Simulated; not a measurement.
# KScS2, HSE06: a self-consistent calculation at fixed positions

Program: an electronic-structure code (development build), plane waves with its own PAW datasets. The cell is a known structure type with other elements put in, at an estimated volume. It was generated, and needn't be a real material.

## Input

Lengths are in Å, energies in eV and positions fractional. Keys for the starting density, mixing and convergence are left out.

```yaml
crystal:
  lattice:
    - [1.996131, 3.4574, 0.0]
    - [-1.996131, 3.4574, 0.0]
    - [-1.996131, 1.152463, 7.225654]
  atoms:
    - { symbol: K, position: [0.0, 0.0, 0.0] }
    - { symbol: Sc, position: [0.5, 0.0, 0.5] }
    - { symbol: S, position: [0.2345, 0.531, 0.7035] }
    - { symbol: S, position: [0.7655, 0.469, 0.2965] }
kpoints:
  mp_grid: { grid: [3, 4, 2], shift: [0, 0, 0] }
magnetization:
  spin_polarized: false
scf:
  occupations: { method: fermi_dirac }
hamiltonian:
  pseudopotentials: { kind: paw }
  xc: hse06
basis:
  ecutwfc: 420
```

## Result

The hybrid ran on the mesh above. Its free energy and density were then corrected to a 5×6×3 mesh, by adding the change that a PBE run showed between the two meshes.

- Free energy: -5487.2130 eV per cell, -1371.8032 eV per atom (its zero depends on the PAW datasets)
- Valence electrons: 32
- k-points at the start of the run: 14
- Spin: not polarised

Electrons near each atom are the smooth valence density's integral over a sphere (radii in Å: K 1.40, Sc 1.40, S 1.32). The spheres may overlap, only waves up to 11 Å⁻¹ are summed, and the values aren't ionic charges.

| Atom | Electrons |
|---|---|
| K 1 | 7.86 |
| Sc 2 | 9.21 |
| S 3 | 5.35 |
| S 4 | 5.35 |

Long-wave Fourier components of the smooth valence density, as its integral over the cell times exp(-iG·r), in electrons:

| h k l | d, Å | Re | Im |
|---|---|---|---|
| 0 0 1 | 7.226 | -4.82 | 0.00 |
| 0 0 2 | 3.613 | 7.02 | 0.00 |
| 0 1 1 | 3.414 | -0.51 | 0.00 |
| 1 1 0 | 3.414 | -0.51 | 0.00 |
| 1 0 0 | 3.414 | -0.51 | 0.00 |
| 0 1 0 | 3.294 | 5.98 | 0.00 |
| 1 0 -1 | 3.294 | 5.98 | 0.00 |
| 1 1 1 | 3.294 | 5.97 | 0.00 |
| 1 1 -1 | 2.915 | 15.7 | 0.00 |
| 0 1 2 | 2.915 | 15.7 | 0.00 |
| 1 0 1 | 2.915 | 15.7 | 0.00 |
| 0 1 -1 | 2.703 | 0.96 | 0.00 |
| 1 0 -2 | 2.703 | 0.96 | 0.00 |
| 1 1 2 | 2.703 | 0.96 | 0.00 |

This state isn't known to be the ground state.
